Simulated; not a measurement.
# AsYb, a composed functional: a self-consistent calculation at fixed positions

Program: an electronic-structure code (development build), plane waves with its own PAW datasets. The cell is a known structure type with other elements put in, at an estimated volume. It was generated, and needn't be a real material.

## Input

Lengths are in Å, energies in eV and positions fractional. Keys for the starting density, mixing and convergence are left out.

```yaml
crystal:
  lattice:
    - [3.474428, 0.0, 0.0]
    - [0.0, 3.474428, 0.0]
    - [0.0, 0.0, 2.932896]
  atoms:
    - { symbol: As, position: [0.5, 0.5, 0.5] }
    - { symbol: Yb, position: [0.0, 0.0, 0.0] }
kpoints:
  mp_grid: { grid: [5, 5, 6], shift: [0.5, 0.5, 0.0] }
magnetization:
  spin_polarized: false
scf:
  occupations: { method: gaussian, width: 0.1022 }
  lower_state_search: "off"
hamiltonian:
  pseudopotentials: { kind: paw }
  xc: { exchange: { pbe: 0.17, rpw86: 0.83 }, correlation: lyp }
basis:
  ecutwfc: 420
```

## Result

- Free energy: -18725.3366 eV per cell, -9362.6683 eV per atom (its zero depends on the PAW datasets)
- Energy extrapolated to zero smearing: -18725.3327 eV per cell
- Valence electrons: 39
- k-points at the start of the run: 24
- Spin: not polarised

Electrons near each atom are the smooth valence density's integral over a sphere (radii in Å: As 1.40, Yb 1.40). The spheres may overlap, only waves up to 11 Å⁻¹ are summed, and the values aren't ionic charges.

| Atom | Electrons |
|---|---|
| As 1 | 14.42 |
| Yb 2 | 22.37 |

Long-wave Fourier components of the smooth valence density, as its integral over the cell times exp(-iG·r), in electrons:

| h k l | d, Å | Re | Im |
|---|---|---|---|
| 0 1 0 | 3.474 | 6.74 | 0.00 |
| 1 0 0 | 3.474 | 6.74 | 0.00 |
| 0 0 1 | 2.933 | 6.14 | 0.00 |
| 1 1 0 | 2.457 | 23.0 | 0.00 |
| 1 -1 0 | 2.457 | 23.0 | 0.00 |
| 0 1 1 | 2.241 | 21.3 | 0.00 |
| 0 1 -1 | 2.241 | 21.3 | 0.00 |
| 1 0 1 | 2.241 | 21.3 | 0.00 |
| 1 0 -1 | 2.241 | 21.3 | 0.00 |
| 1 1 1 | 1.883 | 4.45 | 0.00 |
| 1 1 -1 | 1.883 | 4.45 | 0.00 |
| 1 -1 1 | 1.883 | 4.45 | 0.00 |
| 1 -1 -1 | 1.883 | 4.45 | 0.00 |
| 0 2 0 | 1.737 | 16.0 | 0.00 |

This state isn't known to be the ground state.
